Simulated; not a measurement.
# LaNiGa3, r2SCAN0: a self-consistent calculation at fixed positions

Program: an electronic-structure code (development build), plane waves with its own PAW datasets. The cell is a known structure type with other elements put in, at an estimated volume. It was generated, and needn't be a real material.

## Input

Lengths are in Å, energies in eV and positions fractional. Keys for the starting density, mixing and convergence are left out.

```yaml
crystal:
  lattice:
    - [0.0, 4.221565, 0.0]
    - [4.221565, 0.0, 0.0]
    - [2.110782, 2.110782, -5.148324]
  atoms:
    - { symbol: La, position: [0.1336, 0.1336, 0.7328] }
    - { symbol: Ni, position: [0.5204, 0.5204, 0.9592] }
    - { symbol: Ga, position: [0.8827, 0.3827, 0.2346] }
    - { symbol: Ga, position: [0.3827, 0.8827, 0.2346] }
    - { symbol: Ga, position: [0.7515, 0.7515, 0.497] }
kpoints:
  mp_grid: { grid: [3, 3, 2], shift: [0, 0, 0] }
magnetization:
  spin_polarized: false
scf:
  occupations: { method: cold, width: 0.0748 }
hamiltonian:
  pseudopotentials: { kind: paw }
  xc: r2scan0
basis:
  ecutwfc: 500
```

## Result

The hybrid ran on the mesh above. Its free energy and density were then corrected to a 5×5×4 mesh, by adding the change that an r2SCAN run showed between the two meshes.

- Free energy: -23477.2069 eV per cell, -4695.4414 eV per atom (its zero depends on the PAW datasets)
- Valence electrons: 68
- k-points at the start of the run: 8
- Spin: not polarised

Electrons near each atom are the smooth valence density's integral over a sphere (radii in Å: La 1.40, Ni 1.38, Ga 1.40). The spheres may overlap, only waves up to 11 Å⁻¹ are summed, and the values aren't ionic charges.

| Atom | Electrons |
|---|---|
| La 1 | 8.11 |
| Ni 2 | 17.89 |
| Ga 3 | 12.24 |
| Ga 4 | 12.24 |
| Ga 5 | 12.50 |

Long-wave Fourier components of the smooth valence density, as its integral over the cell times exp(-iG·r), in electrons:

| h k l | d, Å | Re | Im |
|---|---|---|---|
| 0 0 1 | 5.148 | 5.91 | -11.1 |
| 0 1 1 | 3.906 | -11.2 | -8.03 |
| 1 0 1 | 3.906 | -11.2 | -8.03 |
| 0 1 0 | 3.906 | -11.2 | 8.04 |
| 1 0 0 | 3.906 | -11.2 | 8.04 |
| 1 1 1 | 2.985 | 8.40 | 0.00 |
| 1 -1 0 | 2.985 | 8.41 | 0.00 |
| 0 1 2 | 2.663 | -14.7 | 5.50 |
| 1 0 2 | 2.663 | -14.7 | 5.50 |
| 0 1 -1 | 2.663 | -14.7 | -5.50 |
| 1 0 -1 | 2.663 | -14.7 | -5.50 |
| 1 1 2 | 2.582 | 1.96 | 22.5 |
| 1 1 0 | 2.582 | 1.96 | -22.5 |
| 1 -1 1 | 2.582 | 1.96 | 22.5 |

This state isn't known to be the ground state.
